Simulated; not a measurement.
# Ru3Zr3B3, r2SCAN with spin-orbit coupling: a self-consistent calculation at fixed positions

Program: an electronic-structure code (development build), plane waves with its own PAW datasets. The cell is a known structure type with other elements put in, at an estimated volume. It was generated, and needn't be a real material.

## Input

Lengths are in Å, energies in eV and positions fractional. Keys for the starting density, mixing and convergence are left out.

```yaml
crystal:
  lattice:
    - [3.142555, 5.443065, 0.0]
    - [-3.142555, 5.443065, 0.0]
    - [0.0, 0.0, 3.452683]
  atoms:
    - { symbol: Ru, position: [0.248, 0.752, 0.0] }
    - { symbol: Ru, position: [0.752, 0.0, 0.0] }
    - { symbol: Ru, position: [0.0, 0.248, 0.0] }
    - { symbol: Zr, position: [0.58, 0.42, 0.5] }
    - { symbol: Zr, position: [0.42, 0.0, 0.5] }
    - { symbol: Zr, position: [0.0, 0.58, 0.5] }
    - { symbol: B, position: [0.0, 0.0, 0.5] }
    - { symbol: B, position: [0.3333, 0.3334, 0.0] }
    - { symbol: B, position: [0.6667, 0.6666, 0.0] }
kpoints:
  mp_grid: { grid: [4, 4, 5], shift: [0.0, 0.0, 0.5] }
magnetization:
  noncollinear: true
  spin_orbit: true
scf:
  occupations: { method: fermi_dirac, width: 0.0701 }
hamiltonian:
  pseudopotentials: { kind: paw_fr }
  xc: r2scan
basis:
  ecutwfc: 500
```

## Result

- Free energy: -30698.3266 eV per cell, -3410.9252 eV per atom (its zero depends on the PAW datasets)
- Energy extrapolated to zero smearing: -30698.2821 eV per cell
- Valence electrons: 93
- k-points at the start of the run: 21
- Spin: spinor wavefunctions, with every site's spin moment under 0.01 μB

Electrons near each atom are the smooth valence density's integral over a sphere (radii in Å: Ru 1.40, Zr 1.40, B 1.15). The spheres may overlap, only waves up to 11 Å⁻¹ are summed, and the values aren't ionic charges.

| Atom | Electrons |
|---|---|
| Ru 1 | 15.50 |
| Ru 2 | 15.50 |
| Ru 3 | 15.50 |
| Zr 4 | 10.26 |
| Zr 5 | 10.26 |
| Zr 6 | 10.26 |
| B 7 | 2.89 |
| B 8 | 2.86 |
| B 9 | 2.86 |

Long-wave Fourier components of the smooth valence density, as its integral over the cell times exp(-iG·r), in electrons:

| h k l | d, Å | Re | Im |
|---|---|---|---|
| 1 0 0 | 5.443 | 6.76 | 0.00 |
| 1 1 0 | 5.443 | 6.76 | 0.00 |
| 0 1 0 | 5.443 | 6.76 | 0.00 |
| 0 0 1 | 3.453 | 13.7 | 0.00 |
| 2 1 0 | 3.143 | -12.9 | -8.61 |
| 1 -1 0 | 3.143 | -12.9 | 8.61 |
| 1 2 0 | 3.143 | -12.9 | 8.61 |
| 1 0 1 | 2.916 | 11.3 | 0.00 |
| 1 0 -1 | 2.916 | 11.3 | 0.00 |
| 1 1 1 | 2.916 | 11.3 | 0.00 |
| 1 1 -1 | 2.916 | 11.3 | 0.00 |
| 0 1 1 | 2.916 | 11.3 | 0.00 |
| 0 1 -1 | 2.916 | 11.3 | 0.00 |
| 2 0 0 | 2.721 | 2.00 | 0.00 |

This state isn't known to be the ground state.
